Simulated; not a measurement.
# Cs2YCl6Na, a composed functional: a self-consistent calculation at fixed positions

Program: an electronic-structure code (development build), plane waves with its own PAW datasets. The cell is a crystal's, with a point defect. It was generated, and needn't be a real material.

## Input

Lengths are in Å, energies in eV and positions fractional. Keys for the starting density, mixing and convergence are left out.

```yaml
crystal:
  lattice:
    - [-0.014678, 5.637098, 5.516263]
    - [5.552075, -0.047124, 5.548709]
    - [5.397195, 5.514664, 0.107756]
  atoms:
    - { symbol: Cs, position: [0.276433, 0.22135, 0.235381] }
    - { symbol: Cs, position: [0.729767, 0.738868, 0.766268] }
    - { symbol: "Y", position: [0.026126, 0.97842, 0.985205] }
    - { symbol: Cl, position: [0.759143, 0.26157, 0.231085] }
    - { symbol: Na, position: [0.279587, 0.720808, 0.247265] }
    - { symbol: Cl, position: [0.19649, 0.773928, 0.768229] }
    - { symbol: Cl, position: [0.732836, 0.263871, 0.744648] }
    - { symbol: Cl, position: [0.235022, 0.237792, 0.76484] }
    - { symbol: Cl, position: [0.782885, 0.753572, 0.23419] }
    - { symbol: Cl, position: [0.505405, 0.493424, 0.477985] }
kpoints:
  mp_grid: { grid: [3, 3, 3], shift: [0.0, 0.5, 0.0] }
magnetization:
  spin_polarized: false
scf:
  occupations: { method: fermi_dirac }
  lower_state_search: "off"
hamiltonian:
  pseudopotentials: { kind: paw }
  xc: { exchange: { b88: 0.68, slater: 0.32 }, correlation: pbe }
basis:
  ecutwfc: 420
```

## Result

- Free energy: -22918.0018 eV per cell, -2291.8002 eV per atom (its zero depends on the PAW datasets)
- Energy extrapolated to zero smearing: -22917.9569 eV per cell
- Valence electrons: 80
- k-points at the start of the run: 14
- Spin: not polarised

Electrons near each atom are the smooth valence density's integral over a sphere (radii in Å: Cs 1.40, Y 1.40, Cl 1.28, Na 1.40). The spheres may overlap, only waves up to 11 Å⁻¹ are summed, and the values aren't ionic charges.

| Atom | Electrons |
|---|---|
| Cs 1 | 6.67 |
| Cs 2 | 6.66 |
| Y 3 | 8.99 |
| Cl 4 | 6.16 |
| Na 5 | 8.26 |
| Cl 6 | 6.28 |
| Cl 7 | 6.12 |
| Cl 8 | 6.20 |
| Cl 9 | 6.20 |
| Cl 10 | 6.18 |

Long-wave Fourier components of the smooth valence density, as its integral over the cell times exp(-iG·r), in electrons:

| h k l | d, Å | Re | Im |
|---|---|---|---|
| 0 1 0 | 6.463 | 2.43 | 2.55 |
| 1 0 0 | 6.410 | 2.65 | -2.54 |
| 1 1 1 | 6.391 | 3.19 | -2.23 |
| 0 0 1 | 6.224 | 6.47 | -1.92 |
| 1 0 1 | 5.597 | 11.7 | 1.97 |
| 0 1 1 | 5.479 | 15.4 | 4.26 |
| 1 1 0 | 5.477 | 15.7 | -0.76 |
| 1 -1 0 | 3.977 | 9.29 | -4.92 |
| 2 1 1 | 3.943 | 8.61 | 3.60 |
| 1 2 1 | 3.925 | 13.1 | 6.27 |
| 0 1 -1 | 3.887 | 8.50 | -1.13 |
| 1 1 2 | 3.856 | 8.05 | 2.19 |
| 1 0 -1 | 3.824 | 13.5 | -4.31 |
| 2 0 1 | 3.396 | 10.5 | 0.85 |

This state isn't known to be the ground state.
